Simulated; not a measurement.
# HoN, a composed functional: a self-consistent calculation at fixed positions

Program: an electronic-structure code (development build), plane waves with its own PAW datasets. The cell is a known structure type with other elements put in, at an estimated volume. It was generated, and needn't be a real material.

## Input

Lengths are in Å, energies in eV and positions fractional. Keys for the starting density, mixing and convergence are left out.

```yaml
crystal:
  lattice:
    - [0.0, 2.422528, 2.422528]
    - [2.422528, 0.0, 2.422528]
    - [2.422528, 2.422528, 0.0]
  atoms:
    - { symbol: Ho, position: [0.0, 0.0, 0.0], spin: 4.0 }
    - { symbol: "N", position: [0.5, 0.5, 0.5] }
kpoints:
  mp_grid: { grid: [4, 4, 4], shift: [0, 0, 0] }
magnetization:
  spin_polarized: true
scf:
  occupations: { method: fermi_dirac }
hamiltonian:
  pseudopotentials: { kind: paw }
  xc:
    exchange: pbe
    correlation: pbe
    exx: { coeff: 0.106, omega: 0.104 }
basis:
  ecutwfc: 420
```

## Result

The hybrid ran on the mesh above. Its free energy and density were then corrected to a 6×6×6 mesh, by adding the change that a PBE run showed between the two meshes.

- Free energy: -11706.6091 eV per cell, -5853.3046 eV per atom (its zero depends on the PAW datasets)
- Valence electrons: 26
- Spin: collinear
- Total spin moment of the cell: about 4.0 μB

Electrons near each atom are the smooth valence density's integral over a sphere (radii in Å: Ho 1.40, N 1.02). The spheres may overlap, only waves up to 11 Å⁻¹ are summed, and the values aren't ionic charges. The spin moments are the program's own, from other spheres that don't overlap.

| Atom | Electrons | Spin moment, μB |
|---|---|---|
| Ho 1 | 18.96 | 3.95 |
| N 2 | 4.88 | -0.04 |

Long-wave Fourier components of the smooth valence density, as its integral over the cell times exp(-iG·r), in electrons:

| h k l | d, Å | Re | Im |
|---|---|---|---|
| 0 0 1 | 2.797 | 9.47 | 0.00 |
| 0 1 0 | 2.797 | 9.47 | 0.00 |
| 1 0 0 | 2.797 | 9.47 | 0.00 |
| 1 1 1 | 2.797 | 9.47 | 0.00 |
| 0 1 1 | 2.422 | 14.2 | 0.00 |
| 1 0 1 | 2.422 | 14.2 | 0.00 |
| 1 1 0 | 2.422 | 14.2 | 0.00 |
| 0 1 -1 | 1.713 | 8.89 | 0.00 |
| 1 0 -1 | 1.713 | 8.89 | 0.00 |
| 1 1 2 | 1.713 | 8.89 | 0.00 |
| 1 2 1 | 1.713 | 8.89 | 0.00 |
| 1 -1 0 | 1.713 | 8.89 | 0.00 |
| 2 1 1 | 1.713 | 8.89 | 0.00 |
| 0 1 2 | 1.461 | 4.74 | 0.00 |

This state isn't known to be the ground state. An open f shell has many self-consistent states, and a run often ends in a higher one.
